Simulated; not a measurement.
# P2Au2Se6, r2SCAN: a self-consistent calculation at fixed positions

Program: an electronic-structure code (development build), plane waves with its own PAW datasets. The cell is a crystal's, with a point defect. It was generated, and needn't be a real material.

## Input

Lengths are in Å, energies in eV and positions fractional. Keys for the starting density, mixing and convergence are left out.

```yaml
crystal:
  lattice:
    - [6.392031, -0.024475, 0.008455]
    - [-3.217212, 5.570729, -0.010063]
    - [-3.194174, 1.857969, 6.734924]
  atoms:
    - { symbol: P, position: [0.55628, 0.443981, 0.675984] }
    - { symbol: Au, position: [0.829072, 0.165555, 0.489822] }
    - { symbol: Au, position: [0.163214, 0.835408, 0.49178] }
    - { symbol: Se, position: [0.559209, 0.055672, 0.737333] }
    - { symbol: P, position: [0.948992, 0.773732, 0.742736] }
    - { symbol: Se, position: [0.224942, 0.429174, 0.748258] }
    - { symbol: Se, position: [0.442637, 0.56482, 0.325506] }
    - { symbol: Se, position: [0.412026, 0.911786, 0.23595] }
    - { symbol: Se, position: [0.079786, 0.256256, 0.235298] }
    - { symbol: Se, position: [0.747596, 0.586868, 0.240123] }
kpoints:
  mp_grid: { grid: [4, 4, 3], shift: [0.5, 0.5, 0.0] }
magnetization:
  spin_polarized: false
scf:
  occupations: { method: fermi_dirac }
  lower_state_search: "off"
hamiltonian:
  pseudopotentials: { kind: paw }
  xc: r2scan
basis:
  ecutwfc: 500
```

## Result

- Free energy: -60710.1355 eV per cell, -6071.0136 eV per atom (its zero depends on the PAW datasets)
- Energy extrapolated to zero smearing: -60710.0372 eV per cell
- Valence electrons: 144
- k-points at the start of the run: 24
- Spin: not polarised

Electrons near each atom are the smooth valence density's integral over a sphere (radii in Å: P 1.39, Au 1.40, Se 1.40). The spheres may overlap, only waves up to 11 Å⁻¹ are summed, and the values aren't ionic charges.

| Atom | Electrons |
|---|---|
| P 1 | 4.58 |
| Au 2 | 17.80 |
| Au 3 | 17.88 |
| Se 4 | 14.98 |
| P 5 | 4.18 |
| Se 6 | 14.96 |
| Se 7 | 15.66 |
| Se 8 | 15.21 |
| Se 9 | 15.09 |
| Se 10 | 15.09 |

Long-wave Fourier components of the smooth valence density, as its integral over the cell times exp(-iG·r), in electrons:

| h k l | d, Å | Re | Im |
|---|---|---|---|
| 0 0 1 | 6.741 | -40.4 | -21.7 |
| 0 1 0 | 5.362 | 0.92 | -2.39 |
| 1 -1 -1 | 5.356 | 10.1 | 11.0 |
| 1 0 0 | 5.330 | -7.29 | -10.9 |
| 1 -1 0 | 4.879 | -11.8 | 17.8 |
| 0 1 1 | 4.867 | 3.80 | 7.10 |
| 1 0 -1 | 4.845 | -9.85 | 0.48 |
| 0 1 -1 | 3.744 | -20.9 | -9.98 |
| 1 -1 -2 | 3.734 | -4.48 | -20.7 |
| 1 0 1 | 3.732 | -4.23 | 0.62 |
| 0 0 2 | 3.370 | -41.6 | 2.75 |
| 1 -1 1 | 3.276 | 8.07 | -14.5 |
| 0 1 2 | 3.267 | 15.1 | -3.32 |
| 1 0 -2 | 3.261 | 23.1 | 13.0 |

This state isn't known to be the ground state.
